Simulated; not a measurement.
# Si4Ta4Rh3Zr, PBEsol +U: a self-consistent calculation at fixed positions

Program: an electronic-structure code (development build), plane waves with its own PAW datasets. The cell is a crystal's, with a point defect. It was generated, and needn't be a real material.

## Input

Lengths are in Å, energies in eV and positions fractional. Keys for the starting density, mixing and convergence are left out.

```yaml
crystal:
  lattice:
    - [6.171823, 0.161328, -0.045869]
    - [0.094957, 3.726184, 0.043679]
    - [-0.052584, 0.085073, 7.45225]
  atoms:
    - { symbol: Si, position: [0.782289, 0.25345, 0.638912] }
    - { symbol: Si, position: [0.719004, 0.756588, 0.138326] }
    - { symbol: Si, position: [0.27747, 0.251486, 0.860614] }
    - { symbol: Si, position: [0.227638, 0.735436, 0.37119] }
    - { symbol: Ta, position: [0.021687, 0.245342, 0.179272] }
    - { symbol: Ta, position: [0.469192, 0.749759, 0.670511] }
    - { symbol: Ta, position: [0.526889, 0.251287, 0.328619] }
    - { symbol: Ta, position: [0.97109, 0.76045, 0.824517] }
    - { symbol: Rh, position: [0.147259, 0.256744, 0.566995] }
    - { symbol: Zr, position: [0.362009, 0.740079, 0.060625] }
    - { symbol: Rh, position: [0.644004, 0.253288, 0.93483] }
    - { symbol: Rh, position: [0.851407, 0.755682, 0.443792] }
kpoints:
  mp_grid: { grid: [3, 5, 3], shift: [0.5, 0.5, 0.5] }
magnetization:
  spin_polarized: false
scf:
  occupations: { method: fermi_dirac }
  lower_state_search: "off"
hamiltonian:
  pseudopotentials: { kind: paw }
  xc: pbesol
  hubbard:
    projectors: all-electron-ortho-atomic
    sites: [{ species: Zr, l: d, u_eff: 3.27 }]
basis:
  ecutwfc: 420
```

## Result

- Free energy: -64859.8270 eV per cell, -5404.9856 eV per atom (its zero depends on the PAW datasets)
- Energy extrapolated to zero smearing: -64859.7196 eV per cell
- Valence electrons: 131
- k-points at the start of the run: 23
- Spin: not polarised

Electrons near each atom are the smooth valence density's integral over a sphere (radii in Å: Si 1.40, Ta 1.40, Rh 1.40, Zr 1.40). The spheres may overlap, only waves up to 11 Å⁻¹ are summed, and the values aren't ionic charges.

| Atom | Electrons |
|---|---|
| Si 1 | 4.32 |
| Si 2 | 4.34 |
| Si 3 | 4.41 |
| Si 4 | 4.27 |
| Ta 5 | 11.28 |
| Ta 6 | 11.32 |
| Ta 7 | 11.36 |
| Ta 8 | 11.31 |
| Rh 9 | 16.86 |
| Zr 10 | 10.92 |
| Rh 11 | 16.88 |
| Rh 12 | 16.79 |

Eigenvalues of the Hubbard occupation matrices (for one spin):

- Zr 10 4d: 0.28 0.36 0.36 0.40 0.43

Long-wave Fourier components of the smooth valence density, as its integral over the cell times exp(-iG·r), in electrons:

| h k l | d, Å | Re | Im |
|---|---|---|---|
| 0 0 1 | 7.450 | -5.81 | 3.28 |
| 1 0 0 | 6.165 | 2.25 | 4.48 |
| 1 0 -1 | 4.786 | -14.4 | 4.56 |
| 1 0 1 | 4.714 | -10.4 | 3.24 |
| 0 0 2 | 3.725 | 11.8 | 2.95 |
| 0 1 0 | 3.722 | -0.27 | -4.97 |
| 0 1 1 | 3.361 | -5.96 | -4.61 |
| 0 1 -1 | 3.298 | 5.77 | -4.62 |
| 1 1 0 | 3.262 | -2.88 | 3.67 |
| 1 0 -2 | 3.210 | 22.2 | 6.01 |
| 1 0 2 | 3.167 | -20.2 | 0.40 |
| 1 -1 0 | 3.115 | 4.97 | -1.55 |
| 2 0 0 | 3.083 | 11.1 | -3.59 |
| 1 1 1 | 3.002 | 24.2 | 3.01 |

This state isn't known to be the ground state.
